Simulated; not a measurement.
# FClBi, PBE: a self-consistent calculation at fixed positions

Program: an electronic-structure code (development build), plane waves with its own PAW datasets. The cell is a known structure type with other elements put in, at an estimated volume. It was generated, and needn't be a real material.

## Input

Lengths are in Å, energies in eV and positions fractional. Keys for the starting density, mixing and convergence are left out.

```yaml
crystal:
  lattice:
    - [3.70975, 0.0, 0.0]
    - [-1.854875, 3.212741, 0.0]
    - [0.0, 0.0, 5.834364]
  atoms:
    - { symbol: F, position: [0.6667, 0.3333, 0.4227] }
    - { symbol: Cl, position: [0.3333, 0.6667, 0.7214] }
    - { symbol: Bi, position: [0.0, 0.0, 0.0] }
kpoints:
  mp_grid: { grid: [6, 6, 3], shift: [0.0, 0.0, 0.5] }
magnetization:
  spin_polarized: false
scf:
  occupations: { method: fermi_dirac }
  lower_state_search: "off"
hamiltonian:
  pseudopotentials: { kind: paw }
  xc: pbe
basis:
  ecutwfc: 420
```

## Result

- Free energy: -14283.2048 eV per cell, -4761.0683 eV per atom (its zero depends on the PAW datasets)
- Energy extrapolated to zero smearing: -14283.1721 eV per cell
- Valence electrons: 29
- k-points at the start of the run: 34
- Spin: not polarised

Electrons near each atom are the smooth valence density's integral over a sphere (radii in Å: F 0.96, Cl 1.28, Bi 1.40). The spheres may overlap, only waves up to 11 Å⁻¹ are summed, and the values aren't ionic charges.

| Atom | Electrons |
|---|---|
| F 1 | 6.56 |
| Cl 2 | 6.17 |
| Bi 3 | 12.58 |

Long-wave Fourier components of the smooth valence density, as its integral over the cell times exp(-iG·r), in electrons:

| h k l | d, Å | Re | Im |
|---|---|---|---|
| 0 0 1 | 5.834 | 5.11 | 2.50 |
| 1 0 0 | 3.213 | 3.56 | 1.70 |
| 0 1 0 | 3.213 | 3.56 | -1.70 |
| 1 -1 0 | 3.213 | 3.55 | -1.70 |
| 0 0 2 | 2.917 | 7.68 | 3.51 |
| 0 1 1 | 2.814 | 5.01 | 3.29 |
| 0 1 -1 | 2.814 | 14.7 | 3.91 |
| 1 0 1 | 2.814 | 14.7 | -3.91 |
| 1 0 -1 | 2.814 | 5.01 | -3.29 |
| 1 -1 1 | 2.814 | 5.01 | 3.29 |
| 1 -1 -1 | 2.814 | 14.7 | 3.91 |
| 0 1 2 | 2.160 | 8.27 | -5.07 |
| 0 1 -2 | 2.160 | 1.30 | -2.05 |
| 1 0 2 | 2.160 | 1.30 | 2.05 |

This state isn't known to be the ground state.
